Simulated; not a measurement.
# Sm2Pd6, r2SCAN +U: a self-consistent calculation at fixed positions

Program: an electronic-structure code (development build), plane waves with its own PAW datasets. The cell matches entry 1537927 of the Crystallography Open Database, at 1.020 times its volume per atom.

## Input

Lengths are in Å, energies in eV and positions fractional. Keys for the starting density, mixing and convergence are left out.

```yaml
crystal:
  lattice:
    - [4.12883761, 0.0, 0.0]
    - [0.0, 4.12883761, 0.0]
    - [0.0, 0.0, 8.25767522]
  atoms:
    - { symbol: Sm, position: [0.0, 0.0, 0.0], spin: 5.0 }
    - { symbol: Sm, position: [0.0, 0.0, 0.5], spin: 5.0 }
    - { symbol: Pd, position: [0.0, 0.5, 0.25], spin: 1.0 }
    - { symbol: Pd, position: [0.0, 0.5, 0.75], spin: 1.0 }
    - { symbol: Pd, position: [0.5, 0.0, 0.25], spin: 1.0 }
    - { symbol: Pd, position: [0.5, 0.0, 0.75], spin: 1.0 }
    - { symbol: Pd, position: [0.5, 0.5, 0.0], spin: 1.0 }
    - { symbol: Pd, position: [0.5, 0.5, 0.5], spin: 1.0 }
kpoints:
  mp_grid: { grid: [4, 4, 2], shift: [0.0, 0.0, 0.5] }
magnetization:
  spin_polarized: true
scf:
  occupations: { method: gaussian, width: 0.032 }
hamiltonian:
  pseudopotentials: { kind: paw }
  xc: r2scan
  hubbard:
    projectors: all-electron-ortho-atomic
    sites:
      - { species: Pd, l: d, u_eff: 2.16 }
      - { species: Sm, l: f, u_eff: 5.97 }
basis:
  ecutwfc: 500
```

## Result

- Free energy: -58432.0450 eV per cell, -7304.0056 eV per atom (its zero depends on the PAW datasets)
- Energy extrapolated to zero smearing: -58432.0440 eV per cell
- Valence electrons: 140
- k-points at the start of the run: 16 (the crystal's symmetry wasn't imposed)
- Spin: collinear
- Total spin moment of the cell: about 10.4 μB

Electrons near each atom are the smooth valence density's integral over a sphere (radii in Å: Sm 1.40, Pd 1.40). The spheres may overlap, only waves up to 11 Å⁻¹ are summed, and the values aren't ionic charges. The spin moments are the program's own, from other spheres that don't overlap.

| Atom | Electrons | Spin moment, μB |
|---|---|---|
| Sm 1 | 13.68 | 5.07 |
| Sm 2 | 13.68 | 5.07 |
| Pd 3 | 17.40 | -0.02 |
| Pd 4 | 17.40 | -0.02 |
| Pd 5 | 17.40 | -0.02 |
| Pd 6 | 17.40 | -0.02 |
| Pd 7 | 17.41 | -0.01 |
| Pd 8 | 17.41 | -0.01 |

Long-wave Fourier components of the smooth valence density, as its integral over the cell times exp(-iG·r), in electrons:

| h k l | d, Å | Re | Im |
|---|---|---|---|
| 0 0 2 | 4.129 | -6.50 | 0.00 |
| 0 1 0 | 4.129 | -6.48 | 0.00 |
| 1 0 0 | 4.129 | -6.48 | 0.00 |
| 0 1 2 | 2.920 | -6.28 | 0.00 |
| 0 1 -2 | 2.920 | -6.28 | 0.00 |
| 1 0 2 | 2.920 | -6.28 | 0.00 |
| 1 0 -2 | 2.920 | -6.28 | 0.00 |
| 1 1 0 | 2.920 | -6.27 | 0.00 |
| 1 -1 0 | 2.920 | -6.29 | 0.00 |
| 1 1 2 | 2.384 | 69.4 | 0.00 |
| 1 1 -2 | 2.384 | 69.4 | 0.00 |
| 1 -1 2 | 2.384 | 69.4 | 0.00 |
| 1 -1 -2 | 2.384 | 69.4 | 0.00 |
| 0 0 4 | 2.064 | 57.3 | 0.00 |

A later search on this cell and these settings reached a lower state, so the state above isn't the ground state. An open f shell has many self-consistent states, and a run often ends in a higher one.
